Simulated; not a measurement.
# AuCrS2, a composed functional: a self-consistent calculation at fixed positions

Program: an electronic-structure code (development build), plane waves with its own PAW datasets. The cell matches entry 1510099 of the Crystallography Open Database, at 1.025 times its volume per atom.

## Input

Lengths are in Å, energies in eV and positions fractional. Keys for the starting density, mixing and convergence are left out.

```yaml
crystal:
  lattice:
    - [1.755592, 3.040774, 0.0]
    - [-1.755592, 3.040774, 0.0]
    - [-1.755592, 1.013588, 7.21367]
  atoms:
    - { symbol: Au, position: [0.8327, 0.3346, 0.4982] }
    - { symbol: Cr, position: [0.3333, 0.3334, 0.9999] }
    - { symbol: S, position: [0.9403, 0.1194, 0.821] }
    - { symbol: S, position: [0.7253, 0.5494, 0.176] }
kpoints:
  mp_grid: { grid: [4, 4, 2], shift: [0, 0, 0] }
magnetization:
  spin_polarized: false
scf:
  occupations: { method: gaussian, width: 0.0414 }
hamiltonian:
  pseudopotentials: { kind: paw }
  xc: { preset: r2scan0, exx: 0.165 }
basis:
  ecutwfc: 500
```

## Result

The hybrid ran on the mesh above. Its free energy and density were then corrected to a 6×6×3 mesh, by adding the change that an r2SCAN run showed between the two meshes.

- Free energy: -18354.4665 eV per cell, -4588.6166 eV per atom (its zero depends on the PAW datasets)
- Valence electrons: 45
- k-points at the start of the run: 14
- Spin: not polarised

Electrons near each atom are the smooth valence density's integral over a sphere (radii in Å: Au 1.40, Cr 1.40, S 1.32). The spheres may overlap, only waves up to 11 Å⁻¹ are summed, and the values aren't ionic charges.

| Atom | Electrons |
|---|---|
| Au 1 | 17.89 |
| Cr 2 | 13.44 |
| S 3 | 5.52 |
| S 4 | 5.54 |

Long-wave Fourier components of the smooth valence density, as its integral over the cell times exp(-iG·r), in electrons:

| h k l | d, Å | Re | Im |
|---|---|---|---|
| 0 0 1 | 7.214 | 0.05 | -0.14 |
| 0 0 2 | 3.607 | 19.7 | 0.24 |
| 0 1 1 | 3.011 | 3.16 | 5.58 |
| 1 0 0 | 3.011 | 3.17 | 5.60 |
| 1 1 0 | 3.011 | 3.17 | -5.60 |
| 0 1 0 | 2.927 | -10.9 | -18.7 |
| 1 0 -1 | 2.927 | -10.9 | -18.8 |
| 1 1 1 | 2.927 | -10.9 | 18.8 |
| 1 0 1 | 2.651 | -7.49 | -13.2 |
| 1 1 -1 | 2.651 | -7.49 | 13.2 |
| 0 1 2 | 2.651 | -7.53 | -13.3 |
| 0 1 -1 | 2.488 | -0.75 | -1.55 |
| 1 1 2 | 2.488 | -0.78 | 1.60 |
| 1 0 -2 | 2.488 | -0.78 | -1.60 |

This state isn't known to be the ground state.
